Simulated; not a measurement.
# La2Te2Si2, a composed functional: a self-consistent calculation at fixed positions

Program: an electronic-structure code (development build), plane waves with its own PAW datasets. The cell is a known structure type with other elements put in, then strained and with its atoms displaced. It was generated, and needn't be a real material.

## Input

Lengths are in Å, energies in eV and positions fractional. Keys for the starting density, mixing and convergence are left out.

```yaml
crystal:
  lattice:
    - [4.683033, 0.051442, 0.021937]
    - [-2.296966, 3.998794, -0.009898]
    - [0.04012, 0.002261, 8.497496]
  atoms:
    - { symbol: La, position: [0.029344, 0.016461, 0.006061] }
    - { symbol: La, position: [0.011783, 0.019607, 0.504895] }
    - { symbol: Te, position: [0.33642, 0.68704, 0.220454] }
    - { symbol: Te, position: [0.676269, 0.369644, 0.753331] }
    - { symbol: Si, position: [0.34236, 0.622985, 0.756733] }
    - { symbol: Si, position: [0.638058, 0.31084, 0.275556] }
kpoints:
  mp_grid: { grid: [3, 3, 1], shift: [0, 0, 0] }
magnetization:
  spin_polarized: false
scf:
  occupations: { method: fermi_dirac }
hamiltonian:
  pseudopotentials: { kind: paw }
  xc: { preset: r2scan0, exx: 0.377 }
basis:
  ecutwfc: 500
```

## Result

The hybrid ran on the mesh above. Its free energy and density were then corrected to a 5×5×2 mesh, by adding the change that an r2SCAN run showed between the two meshes.

- Free energy: -27799.1003 eV per cell, -4633.1834 eV per atom (its zero depends on the PAW datasets)
- Valence electrons: 62
- k-points at the start of the run: 5
- Spin: not polarised

Electrons near each atom are the smooth valence density's integral over a sphere (radii in Å: La 1.40, Te 1.40, Si 1.40). The spheres may overlap, only waves up to 11 Å⁻¹ are summed, and the values aren't ionic charges.

| Atom | Electrons |
|---|---|
| La 1 | 8.10 |
| La 2 | 8.06 |
| Te 3 | 14.26 |
| Te 4 | 14.32 |
| Si 5 | 3.38 |
| Si 6 | 3.22 |

Long-wave Fourier components of the smooth valence density, as its integral over the cell times exp(-iG·r), in electrons:

| h k l | d, Å | Re | Im |
|---|---|---|---|
| 0 0 1 | 8.497 | 2.64 | 0.25 |
| 0 0 2 | 4.249 | -14.8 | -3.87 |
| 1 0 0 | 4.086 | -2.00 | -1.32 |
| 0 1 0 | 4.024 | -2.92 | 0.39 |
| 1 -1 0 | 4.009 | -0.52 | -1.48 |
| 1 0 1 | 3.695 | -17.4 | -1.59 |
| 1 0 -1 | 3.671 | 15.2 | -3.13 |
| 0 1 1 | 3.637 | 14.2 | -1.87 |
| 1 -1 1 | 3.636 | 14.4 | 3.97 |
| 0 1 -1 | 3.636 | -15.9 | 6.10 |
| 1 -1 -1 | 3.615 | -16.7 | -1.91 |
| 1 0 2 | 2.958 | 13.6 | -0.98 |
| 1 0 -2 | 2.933 | 20.3 | -2.47 |
| 1 -1 2 | 2.927 | 19.3 | 2.60 |

This state isn't known to be the ground state.
